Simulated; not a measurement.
# F6Cr2Rb2, r2SCAN: a self-consistent calculation at fixed positions

Program: an electronic-structure code (development build), plane waves with its own PAW datasets. The cell is a known structure type with other elements put in, then strained and with its atoms displaced. It was generated, and needn't be a real material.

## Input

Lengths are in Å, energies in eV and positions fractional. Keys for the starting density, mixing and convergence are left out.

```yaml
crystal:
  lattice:
    - [-0.265806, 5.796137, -0.037132]
    - [2.799704, 2.926675, 4.359695]
    - [2.723382, 2.976441, -4.344972]
  atoms:
    - { symbol: F, position: [0.006059, 0.218706, 0.170862] }
    - { symbol: F, position: [0.015668, 0.794798, 0.755784] }
    - { symbol: F, position: [0.428422, 0.267924, 0.800371] }
    - { symbol: F, position: [0.511518, 0.769145, 0.189621] }
    - { symbol: F, position: [0.449558, 0.281702, 0.284858] }
    - { symbol: F, position: [0.561872, 0.713496, 0.727771] }
    - { symbol: Cr, position: [0.482847, 0.532165, 0.49062] }
    - { symbol: Rb, position: [0.009839, 0.254849, 0.742731] }
    - { symbol: Rb, position: [0.025046, 0.723997, 0.238205] }
    - { symbol: Cr, position: [0.496585, 0.973794, 0.014098] }
kpoints:
  mp_grid: { grid: [4, 4, 4], shift: [0.0, 0.0, 0.0] }
magnetization:
  spin_polarized: false
scf:
  occupations: { method: tetrahedron }
  lower_state_search: "off"
hamiltonian:
  pseudopotentials: { kind: paw }
  xc: r2scan
basis:
  ecutwfc: 500
```

## Result

- Free energy: -18183.4096 eV per cell, -1818.3410 eV per atom (its zero depends on the PAW datasets)
- Valence electrons: 88
- k-points at the start of the run: 36
- Spin: not polarised

Electrons near each atom are the smooth valence density's integral over a sphere (radii in Å: F 0.96, Cr 1.40, Rb 1.40). The spheres may overlap, only waves up to 11 Å⁻¹ are summed, and the values aren't ionic charges.

| Atom | Electrons |
|---|---|
| F 1 | 6.73 |
| F 2 | 6.75 |
| F 3 | 6.72 |
| F 4 | 6.86 |
| F 5 | 6.75 |
| F 6 | 6.76 |
| Cr 7 | 13.28 |
| Rb 8 | 7.52 |
| Rb 9 | 7.50 |
| Cr 10 | 14.18 |

Long-wave Fourier components of the smooth valence density, as its integral over the cell times exp(-iG·r), in electrons:

| h k l | d, Å | Re | Im |
|---|---|---|---|
| 0 1 0 | 4.858 | -0.83 | 3.80 |
| 1 0 1 | 4.853 | -0.09 | 3.16 |
| 1 1 0 | 4.800 | -2.18 | -3.70 |
| 0 0 1 | 4.781 | 5.54 | -0.59 |
| 0 1 -1 | 4.352 | 22.8 | -1.18 |
| 1 0 0 | 4.153 | -21.5 | -5.41 |
| 1 1 1 | 4.042 | -20.9 | -3.79 |
| 1 -1 1 | 3.037 | -15.2 | 6.56 |
| 1 1 -1 | 2.974 | -17.4 | -3.75 |
| 1 2 0 | 2.967 | -13.7 | 0.28 |
| 1 0 2 | 2.956 | -14.5 | -3.10 |
| 2 1 1 | 2.900 | 17.0 | 4.64 |
| 0 1 1 | 2.893 | 16.9 | -2.04 |
| 0 2 -1 | 2.612 | -2.46 | 7.55 |

This state isn't known to be the ground state.
